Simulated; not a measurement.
# LaCo, a composed functional: a self-consistent calculation at fixed positions

Program: an electronic-structure code (development build), plane waves with its own PAW datasets. The cell is a known structure type with other elements put in, then strained and with its atoms displaced. It was generated, and needn't be a real material.

## Input

Lengths are in Å, energies in eV and positions fractional. Keys for the starting density, mixing and convergence are left out.

```yaml
crystal:
  lattice:
    - [3.245237, 0.040354, -0.025755]
    - [0.040354, 3.267186, -0.046966]
    - [-0.035259, -0.064296, 4.356939]
  atoms:
    - { symbol: La, position: [0.427668, 0.530441, 0.467921] }
    - { symbol: Co, position: [0.997303, 0.083581, 0.977175] }
kpoints:
  mp_grid: { grid: [6, 6, 4], shift: [0.5, 0.5, 0.0] }
magnetization:
  spin_polarized: false
scf:
  occupations: { method: fermi_dirac, width: 0.0482 }
  lower_state_search: "off"
hamiltonian:
  pseudopotentials: { kind: paw }
  xc:
    exchange: { pbe: { weight: 1.0, kappa: 0.486, mu: 0.1886 } }
    correlation: pbesol
basis:
  ecutwfc: 420
```

## Result

- Free energy: -11334.7025 eV per cell, -5667.3512 eV per atom (its zero depends on the PAW datasets)
- Energy extrapolated to zero smearing: -11334.6905 eV per cell
- Valence electrons: 28
- k-points at the start of the run: 72
- Spin: not polarised

Electrons near each atom are the smooth valence density's integral over a sphere (radii in Å: La 1.40, Co 1.39). The spheres may overlap, only waves up to 11 Å⁻¹ are summed, and the values aren't ionic charges.

| Atom | Electrons |
|---|---|
| La 1 | 8.37 |
| Co 2 | 16.33 |

Long-wave Fourier components of the smooth valence density, as its integral over the cell times exp(-iG·r), in electrons:

| h k l | d, Å | Re | Im |
|---|---|---|---|
| 0 0 1 | 4.355 | 8.15 | 0.78 |
| 0 1 0 | 3.265 | 6.86 | -5.74 |
| 1 0 0 | 3.244 | 9.03 | -1.79 |
| 0 1 -1 | 2.650 | 12.1 | -8.47 |
| 1 0 -1 | 2.621 | 14.5 | -0.69 |
| 1 0 1 | 2.583 | 13.8 | 3.65 |
| 0 1 1 | 2.577 | 13.6 | -4.27 |
| 1 1 0 | 2.330 | 11.7 | -4.66 |
| 1 -1 0 | 2.274 | 10.8 | 6.78 |
| 0 0 2 | 2.178 | 11.5 | 3.63 |
| 1 1 -1 | 2.082 | 6.18 | -6.10 |
| 1 1 1 | 2.028 | 7.66 | -4.14 |
| 1 -1 1 | 2.023 | 6.48 | 4.98 |
| 1 -1 -1 | 2.008 | 7.52 | 3.09 |

This state isn't known to be the ground state.
